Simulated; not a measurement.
# Ru2O8Li6Cl, a composed functional: a self-consistent calculation at fixed positions

Program: an electronic-structure code (development build), plane waves with its own PAW datasets. The cell is a crystal's, with a point defect. It was generated, and needn't be a real material.

## Input

Lengths are in Å, energies in eV and positions fractional. Keys for the starting density, mixing and convergence are left out.

```yaml
crystal:
  lattice:
    - [5.408347, 0.024444, 0.009105]
    - [0.028027, 6.188515, 0.019928]
    - [-1.844789, 0.007953, 5.103053]
  atoms:
    - { symbol: Ru, position: [0.245389, 0.877294, 0.999655] }
    - { symbol: Ru, position: [0.748902, 0.135288, 0.012021] }
    - { symbol: O, position: [0.011779, 0.634473, 0.75157] }
    - { symbol: O, position: [0.496989, 0.626412, 0.259819] }
    - { symbol: O, position: [0.984284, 0.379871, 0.250949] }
    - { symbol: O, position: [0.503833, 0.37662, 0.763969] }
    - { symbol: O, position: [0.498563, 0.123227, 0.232175] }
    - { symbol: O, position: [0.001372, 0.119281, 0.780559] }
    - { symbol: O, position: [0.49139, 0.891218, 0.773173] }
    - { symbol: O, position: [0.008963, 0.878844, 0.244795] }
    - { symbol: Li, position: [0.75914, 0.59006, 0.001226] }
    - { symbol: Li, position: [0.252458, 0.419196, 0.9937] }
    - { symbol: Li, position: [0.740161, 0.817245, 0.488379] }
    - { symbol: Li, position: [0.260928, 0.173035, 0.506269] }
    - { symbol: Li, position: [0.741605, 0.45496, 0.49679] }
    - { symbol: Li, position: [0.257337, 0.552244, 0.496096] }
    - { symbol: Cl, position: [0.834766, 0.134002, 0.533883] }
kpoints:
  mp_grid: { grid: [4, 3, 4], shift: [0.0, 0.5, 0.0] }
magnetization:
  spin_polarized: false
scf:
  occupations: { method: fermi_dirac }
  lower_state_search: "off"
hamiltonian:
  pseudopotentials: { kind: paw }
  xc: { exchange: { b88: 0.81, rpw86: 0.19 }, correlation: pbe }
basis:
  ecutwfc: 420
```

## Result

- Free energy: -18668.8392 eV per cell, -1098.1670 eV per atom (its zero depends on the PAW datasets)
- Energy extrapolated to zero smearing: -18668.6193 eV per cell
- Valence electrons: 105
- k-points at the start of the run: 26
- Spin: not polarised

Electrons near each atom are the smooth valence density's integral over a sphere (radii in Å: Ru 1.40, O 0.95, Li 1.40, Cl 1.28). The spheres may overlap, only waves up to 11 Å⁻¹ are summed, and the values aren't ionic charges.

| Atom | Electrons |
|---|---|
| Ru 1 | 14.98 |
| Ru 2 | 15.04 |
| O 3 | 5.59 |
| O 4 | 5.60 |
| O 5 | 5.59 |
| O 6 | 5.60 |
| O 7 | 5.60 |
| O 8 | 6.28 |
| O 9 | 5.53 |
| O 10 | 5.52 |
| Li 11 | 3.18 |
| Li 12 | 3.17 |
| Li 13 | 3.78 |
| Li 14 | 3.12 |
| Li 15 | 3.95 |
| Li 16 | 3.30 |
| Cl 17 | 8.16 |

Long-wave Fourier components of the smooth valence density, as its integral over the cell times exp(-iG·r), in electrons:

| h k l | d, Å | Re | Im |
|---|---|---|---|
| 0 1 0 | 6.188 | 16.4 | -4.52 |
| 0 0 1 | 5.106 | 18.7 | -0.24 |
| 1 0 0 | 5.089 | 2.33 | 4.14 |
| 1 0 -1 | 4.431 | -2.96 | -4.58 |
| 1 1 0 | 3.951 | 17.6 | 0.68 |
| 0 1 1 | 3.951 | 13.4 | 2.21 |
| 0 1 -1 | 3.926 | 12.8 | 1.13 |
| 1 -1 0 | 3.910 | -14.2 | 1.83 |
| 1 1 -1 | 3.609 | 13.3 | -1.10 |
| 1 -1 -1 | 3.597 | -15.3 | -5.02 |
| 1 0 1 | 3.116 | -0.27 | -3.02 |
| 0 2 0 | 3.094 | 2.59 | -3.70 |
| 1 1 1 | 2.795 | 9.11 | -0.66 |
| 1 -1 1 | 2.771 | -11.6 | -3.21 |

This state isn't known to be the ground state.
